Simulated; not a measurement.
# As4Pa2, r2SCAN: a self-consistent calculation at fixed positions

Program: an electronic-structure code (development build), plane waves with its own PAW datasets. The cell matches entry 8000223 of the Crystallography Open Database, at 1.035 times its volume per atom.

## Input

Lengths are in Å, energies in eV and positions fractional. Keys for the starting density, mixing and convergence are left out.

```yaml
crystal:
  lattice:
    - [4.013686, 0.0, 0.0]
    - [0.0, 4.013686, 0.0]
    - [0.0, 0.0, 8.220571]
  atoms:
    - { symbol: As, position: [0.0, 0.5, 0.33] }
    - { symbol: As, position: [0.5, 0.0, 0.67] }
    - { symbol: As, position: [0.0, 0.0, 0.0] }
    - { symbol: As, position: [0.5, 0.5, 0.0] }
    - { symbol: Pa, position: [0.0, 0.5, 0.735] }
    - { symbol: Pa, position: [0.5, 0.0, 0.265] }
kpoints:
  mp_grid: { grid: [5, 5, 3], shift: [0.5, 0.5, 0.0] }
magnetization:
  spin_polarized: false
scf:
  occupations: { method: fermi_dirac }
  lower_state_search: "off"
hamiltonian:
  pseudopotentials: { kind: paw }
  xc: r2scan
basis:
  ecutwfc: 500
```

## Result

- Free energy: -46779.4517 eV per cell, -7796.5753 eV per atom (its zero depends on the PAW datasets)
- Energy extrapolated to zero smearing: -46779.3969 eV per cell
- Valence electrons: 86
- k-points at the start of the run: 12
- Spin: not polarised

Electrons near each atom are the smooth valence density's integral over a sphere (radii in Å: As 1.40, Pa 1.40). The spheres may overlap, only waves up to 11 Å⁻¹ are summed, and the values aren't ionic charges.

| Atom | Electrons |
|---|---|
| As 1 | 14.30 |
| As 2 | 14.30 |
| As 3 | 14.19 |
| As 4 | 14.19 |
| Pa 5 | 9.66 |
| Pa 6 | 9.66 |

Long-wave Fourier components of the smooth valence density, as its integral over the cell times exp(-iG·r), in electrons:

| h k l | d, Å | Re | Im |
|---|---|---|---|
| 0 0 1 | 8.221 | 12.5 | 0.00 |
| 0 0 2 | 4.110 | -3.32 | 0.00 |
| 0 1 1 | 3.607 | 0.00 | 7.49 |
| 0 1 -1 | 3.607 | 0.00 | -7.49 |
| 1 0 1 | 3.607 | 0.00 | -7.49 |
| 1 0 -1 | 3.607 | 0.00 | 7.49 |
| 0 1 2 | 2.872 | 0.00 | -15.1 |
| 0 1 -2 | 2.872 | 0.00 | 15.1 |
| 1 0 2 | 2.872 | 0.00 | 15.1 |
| 1 0 -2 | 2.872 | 0.00 | -15.1 |
| 1 1 0 | 2.838 | -8.25 | 0.00 |
| 1 -1 0 | 2.838 | -8.25 | 0.00 |
| 0 0 3 | 2.740 | 39.8 | 0.00 |
| 1 1 1 | 2.683 | 28.2 | 0.00 |

This state isn't known to be the ground state.
